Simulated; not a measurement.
# Au2P2Ca, LDA with spin-orbit coupling: a self-consistent calculation at fixed positions

Program: an electronic-structure code (development build), plane waves with its own PAW datasets. The cell is a known structure type with other elements put in, then strained and with its atoms displaced. It was generated, and needn't be a real material.

## Input

Lengths are in Å, energies in eV and positions fractional. Keys for the starting density, mixing and convergence are left out.

```yaml
crystal:
  lattice:
    - [2.106565, 3.653648, -0.005783]
    - [-2.101963, 3.650991, -0.001167]
    - [-0.007815, -0.006793, 7.138752]
  atoms:
    - { symbol: Au, position: [0.382051, 0.330385, 0.659888] }
    - { symbol: Au, position: [0.728332, 0.578781, 0.370947] }
    - { symbol: P, position: [0.356004, 0.291032, 0.284134] }
    - { symbol: P, position: [0.598063, 0.783162, 0.764884] }
    - { symbol: Ca, position: [0.935251, 0.062702, 0.018976] }
kpoints:
  mp_grid: { grid: [5, 5, 3], shift: [0.5, 0.0, 0.0] }
magnetization:
  noncollinear: true
  spin_orbit: true
scf:
  occupations: { method: fermi_dirac, width: 0.0353 }
hamiltonian:
  pseudopotentials: { kind: paw_fr }
  xc: lda
basis:
  ecutwfc: 420
```

## Result

- Free energy: -29027.6925 eV per cell, -5805.5385 eV per atom (its zero depends on the PAW datasets)
- Energy extrapolated to zero smearing: -29027.6847 eV per cell
- Valence electrons: 58
- k-points at the start of the run: 38
- Spin: spinor wavefunctions, with every site's spin moment under 0.01 μB

Electrons near each atom are the smooth valence density's integral over a sphere (radii in Å: Au 1.40, P 1.39, Ca 1.40). The spheres may overlap, only waves up to 11 Å⁻¹ are summed, and the values aren't ionic charges.

| Atom | Electrons |
|---|---|
| Au 1 | 18.00 |
| Au 2 | 17.89 |
| P 3 | 4.55 |
| P 4 | 4.75 |
| Ca 5 | 8.44 |

Long-wave Fourier components of the smooth valence density, as its integral over the cell times exp(-iG·r), in electrons:

| h k l | d, Å | Re | Im |
|---|---|---|---|
| 0 0 1 | 7.139 | -13.1 | 1.10 |
| 1 1 0 | 3.652 | -4.79 | 0.83 |
| 1 0 0 | 3.649 | -9.40 | 6.39 |
| 0 1 0 | 3.645 | -12.5 | -7.90 |
| 0 0 2 | 3.569 | -4.76 | 1.20 |
| 1 1 -1 | 3.254 | 26.2 | 1.47 |
| 1 0 -1 | 3.253 | -2.10 | 6.40 |
| 1 1 1 | 3.249 | -5.21 | 0.87 |
| 0 1 1 | 3.247 | 25.6 | 3.31 |
| 1 0 1 | 3.245 | 25.1 | -8.78 |
| 0 1 -1 | 3.245 | 6.99 | -3.05 |
| 1 1 -2 | 2.555 | -10.5 | -0.69 |
| 1 0 -2 | 2.555 | 24.2 | 0.51 |
| 0 1 2 | 2.551 | -5.95 | -3.96 |

This state isn't known to be the ground state.
